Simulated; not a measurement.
# Hg4Sb4Se4, PBE with spin-orbit coupling: a self-consistent calculation at fixed positions

Program: an electronic-structure code (development build), plane waves with its own PAW datasets. The cell is a known structure type with other elements put in, at an estimated volume. It was generated, and needn't be a real material.

## Input

Lengths are in Å, energies in eV and positions fractional. Keys for the starting density, mixing and convergence are left out.

```yaml
crystal:
  lattice:
    - [6.579331, 0.0, 0.0]
    - [0.0, 6.480969, 0.0]
    - [2.478495, 0.0, 6.094646]
  atoms:
    - { symbol: Hg, position: [0.7, 0.015, 0.3] }
    - { symbol: Hg, position: [0.3, 0.515, 0.2] }
    - { symbol: Hg, position: [0.3, 0.985, 0.7] }
    - { symbol: Hg, position: [0.7, 0.485, 0.8] }
    - { symbol: Sb, position: [0.149, 0.131, 0.132] }
    - { symbol: Sb, position: [0.851, 0.631, 0.368] }
    - { symbol: Sb, position: [0.851, 0.869, 0.868] }
    - { symbol: Sb, position: [0.149, 0.369, 0.632] }
    - { symbol: Se, position: [0.644, 0.145, 0.667] }
    - { symbol: Se, position: [0.356, 0.645, 0.833] }
    - { symbol: Se, position: [0.356, 0.855, 0.333] }
    - { symbol: Se, position: [0.644, 0.355, 0.167] }
kpoints:
  mp_grid: { grid: [3, 3, 3], shift: [0.0, 0.0, 0.0] }
magnetization:
  noncollinear: true
  spin_orbit: true
scf:
  occupations: { method: gaussian, width: 0.0697 }
hamiltonian:
  pseudopotentials: { kind: paw_fr }
  xc: pbe
basis:
  ecutwfc: 420
```

## Result

- Free energy: -103231.6008 eV per cell, -8602.6334 eV per atom (its zero depends on the PAW datasets)
- Energy extrapolated to zero smearing: -103231.5960 eV per cell
- Valence electrons: 204
- k-points at the start of the run: 10
- Spin: spinor wavefunctions, with every site's spin moment under 0.01 μB

Electrons near each atom are the smooth valence density's integral over a sphere (radii in Å: Hg 1.40, Sb 1.40, Se 1.40). The spheres may overlap, only waves up to 11 Å⁻¹ are summed, and the values aren't ionic charges.

| Atom | Electrons |
|---|---|
| Hg 1 | 19.06 |
| Hg 2 | 19.06 |
| Hg 3 | 19.06 |
| Hg 4 | 19.06 |
| Sb 5 | 13.07 |
| Sb 6 | 13.07 |
| Sb 7 | 13.07 |
| Sb 8 | 13.07 |
| Se 9 | 15.34 |
| Se 10 | 15.34 |
| Se 11 | 15.34 |
| Se 12 | 15.34 |

Long-wave Fourier components of the smooth valence density, as its integral over the cell times exp(-iG·r), in electrons:

| h k l | d, Å | Re | Im |
|---|---|---|---|
| 1 0 0 | 6.095 | -26.7 | 0.00 |
| 0 1 1 | 4.440 | -14.6 | 0.00 |
| 0 1 -1 | 4.440 | -14.6 | 0.00 |
| 1 1 0 | 4.440 | 11.4 | 0.00 |
| 1 -1 0 | 4.440 | -11.4 | 0.00 |
| 1 1 1 | 4.175 | 43.7 | 0.00 |
| 1 -1 1 | 4.175 | 43.7 | 0.00 |
| 1 0 2 | 3.261 | -3.33 | 0.00 |
| 0 2 0 | 3.240 | 37.9 | 0.00 |
| 1 1 -1 | 3.195 | 10.2 | 0.00 |
| 1 -1 -1 | 3.195 | 10.2 | 0.00 |
| 0 0 2 | 3.047 | -66.1 | 0.00 |
| 2 0 0 | 3.047 | -61.9 | 0.00 |
| 1 1 2 | 2.913 | -12.8 | 0.00 |

This state isn't known to be the ground state.
